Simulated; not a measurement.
# Bi4Gd3, a composed functional: a self-consistent calculation at fixed positions

Program: an electronic-structure code (development build), plane waves with its own PAW datasets. The cell is a known structure type with other elements put in, then strained and with its atoms displaced. It was generated, and needn't be a real material.

## Input

Lengths are in Å, energies in eV and positions fractional. Keys for the starting density, mixing and convergence are left out.

```yaml
crystal:
  lattice:
    - [4.385413, -0.110711, -0.096306]
    - [-2.288585, 3.86615, -0.026093]
    - [-2.525388, 1.057914, 13.614568]
  atoms:
    - { symbol: Bi, position: [0.184619, 0.882633, 0.432729] }
    - { symbol: Bi, position: [0.816258, 0.103844, 0.562724] }
    - { symbol: Bi, position: [0.279921, 0.675085, 0.865484] }
    - { symbol: Bi, position: [0.676644, 0.247902, 0.137311] }
    - { symbol: Gd, position: [0.427004, 0.607296, 0.260672] }
    - { symbol: Gd, position: [0.524533, 0.427703, 0.750767] }
    - { symbol: Gd, position: [0.986932, 0.973316, 0.003224] }
kpoints:
  mp_grid: { grid: [5, 5, 2], shift: [0.5, 0.0, 0.0] }
magnetization:
  spin_polarized: false
scf:
  occupations: { method: fermi_dirac }
  lower_state_search: "off"
hamiltonian:
  pseudopotentials: { kind: paw }
  xc: { exchange: slater, correlation: none }
basis:
  ecutwfc: 420
```

## Result

- Free energy: -74234.7580 eV per cell, -10604.9654 eV per atom (its zero depends on the PAW datasets)
- Energy extrapolated to zero smearing: -74233.3923 eV per cell
- Valence electrons: 114
- k-points at the start of the run: 26
- Spin: not polarised

Electrons near each atom are the smooth valence density's integral over a sphere (radii in Å: Bi 1.40, Gd 1.40). The spheres may overlap, only waves up to 11 Å⁻¹ are summed, and the values aren't ionic charges.

| Atom | Electrons |
|---|---|
| Bi 1 | 12.89 |
| Bi 2 | 12.86 |
| Bi 3 | 13.16 |
| Bi 4 | 13.13 |
| Gd 5 | 15.83 |
| Gd 6 | 15.87 |
| Gd 7 | 15.85 |

Long-wave Fourier components of the smooth valence density, as its integral over the cell times exp(-iG·r), in electrons:

| h k l | d, Å | Re | Im |
|---|---|---|---|
| 0 0 1 | 13.573 | 8.84 | -0.86 |
| 0 0 2 | 6.786 | -1.46 | 2.20 |
| 0 0 3 | 4.524 | -9.90 | -0.94 |
| 1 -1 -1 | 3.872 | 3.09 | -7.08 |
| 0 1 0 | 3.803 | 2.00 | 3.98 |
| 1 -1 0 | 3.800 | 5.72 | 5.12 |
| 0 1 1 | 3.713 | 0.40 | -4.68 |
| 1 0 -1 | 3.691 | 2.34 | 0.19 |
| 1 0 0 | 3.678 | -9.19 | -3.41 |
| 1 -1 -2 | 3.651 | -6.18 | -5.18 |
| 0 1 -1 | 3.613 | -7.51 | 5.46 |
| 1 -1 1 | 3.478 | 9.01 | 4.78 |
| 1 0 -2 | 3.455 | 9.66 | 4.00 |
| 1 0 1 | 3.424 | 1.10 | 0.99 |

This state isn't known to be the ground state.
